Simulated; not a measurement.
# FeSn2S4, LDA +U with spin-orbit coupling: a self-consistent calculation at fixed positions

Program: an electronic-structure code (development build), plane waves with its own PAW datasets. The cell is a known structure type with other elements put in, then strained and with its atoms displaced. It was generated, and needn't be a real material.

## Input

Lengths are in Å, energies in eV and positions fractional. Keys for the starting density, mixing and convergence are left out.

```yaml
crystal:
  lattice:
    - [3.851603, -0.003421, -0.002169]
    - [-1.928764, 3.34387, 9.9e-05]
    - [-0.007155, -0.003753, 12.717585]
  atoms:
    - { symbol: Fe, position: [0.99909, 0.026231, 0.503788], spin: 4, spin_axis: [-0.00056, -0.0003, 1.0] }
    - { symbol: Sn, position: [0.323817, 0.661624, 0.208955] }
    - { symbol: Sn, position: [0.679915, 0.355216, 0.792259] }
    - { symbol: S, position: [0.339631, 0.675554, 0.871751] }
    - { symbol: S, position: [0.657515, 0.332005, 0.135085] }
    - { symbol: S, position: [0.356504, 0.678158, 0.387674] }
    - { symbol: S, position: [0.673965, 0.328978, 0.605399] }
kpoints:
  mp_grid: { grid: [5, 5, 2], shift: [0.5, 0.5, 0.0] }
magnetization:
  noncollinear: true
  spin_orbit: true
scf:
  occupations: { method: gaussian, width: 0.0283 }
hamiltonian:
  pseudopotentials: { kind: paw_fr }
  xc: lda
  hubbard:
    projectors: all-electron-ortho-atomic
    sites: [{ species: Fe, l: d, u_eff: 2.67 }]
basis:
  ecutwfc: 420
```

## Result

- Free energy: -19659.6512 eV per cell, -2808.5216 eV per atom (its zero depends on the PAW datasets)
- Energy extrapolated to zero smearing: -19659.6506 eV per cell
- Valence electrons: 68
- k-points at the start of the run: 50
- Spin: spinor wavefunctions
- Total spin moment of the cell: about (1.8, -1.0, 3.1) μB

Electrons near each atom are the smooth valence density's integral over a sphere (radii in Å: Fe 1.40, Sn 1.40, S 1.32). The spheres may overlap, only waves up to 11 Å⁻¹ are summed, and the values aren't ionic charges. The spin moments are the program's own, under a smooth weight round each atom that overlaps its neighbours', so an atom can show some of a neighbour's spin and they needn't add up to the total.

| Atom | Electrons | Spin moment (x, y, z), μB |
|---|---|---|
| Fe 1 | 15.01 | 1.59, -0.84, 2.71 |
| Sn 2 | 12.58 | 0.00, 0.00, 0.01 |
| Sn 3 | 12.48 | 0.00, 0.00, 0.00 |
| S 4 | 5.40 | -0.01, 0.00, -0.01 |
| S 5 | 5.44 | 0.00, 0.00, 0.00 |
| S 6 | 5.37 | 0.04, -0.02, 0.07 |
| S 7 | 5.35 | 0.05, -0.03, 0.08 |

Eigenvalues of the Hubbard occupation matrices (spin and orbital together):

- Fe 1 3d: 0.05 0.13 0.14 0.18 0.97 0.99 0.99 0.99 1.00 1.00

Long-wave Fourier components of the smooth valence density, as its integral over the cell times exp(-iG·r), in electrons:

| h k l | d, Å | Re | Im |
|---|---|---|---|
| 0 0 1 | 12.718 | -9.81 | -0.02 |
| 0 0 2 | 6.359 | -5.01 | -0.38 |
| 0 0 3 | 4.239 | -30.0 | 1.75 |
| 0 1 0 | 3.342 | -4.07 | -1.30 |
| 1 -1 0 | 3.340 | -2.99 | 1.80 |
| 1 0 0 | 3.335 | -2.47 | 0.45 |
| 0 1 -1 | 3.233 | -27.1 | 2.50 |
| 0 1 1 | 3.232 | -0.78 | 1.84 |
| 1 -1 -1 | 3.231 | -27.3 | -2.83 |
| 1 -1 1 | 3.230 | 0.39 | -1.62 |
| 1 0 -1 | 3.227 | 1.02 | -1.29 |
| 1 0 1 | 3.225 | -27.8 | 0.50 |
| 0 0 4 | 3.179 | 9.02 | -1.27 |
| 0 1 -2 | 2.959 | 21.2 | -1.55 |

This state isn't known to be the ground state.
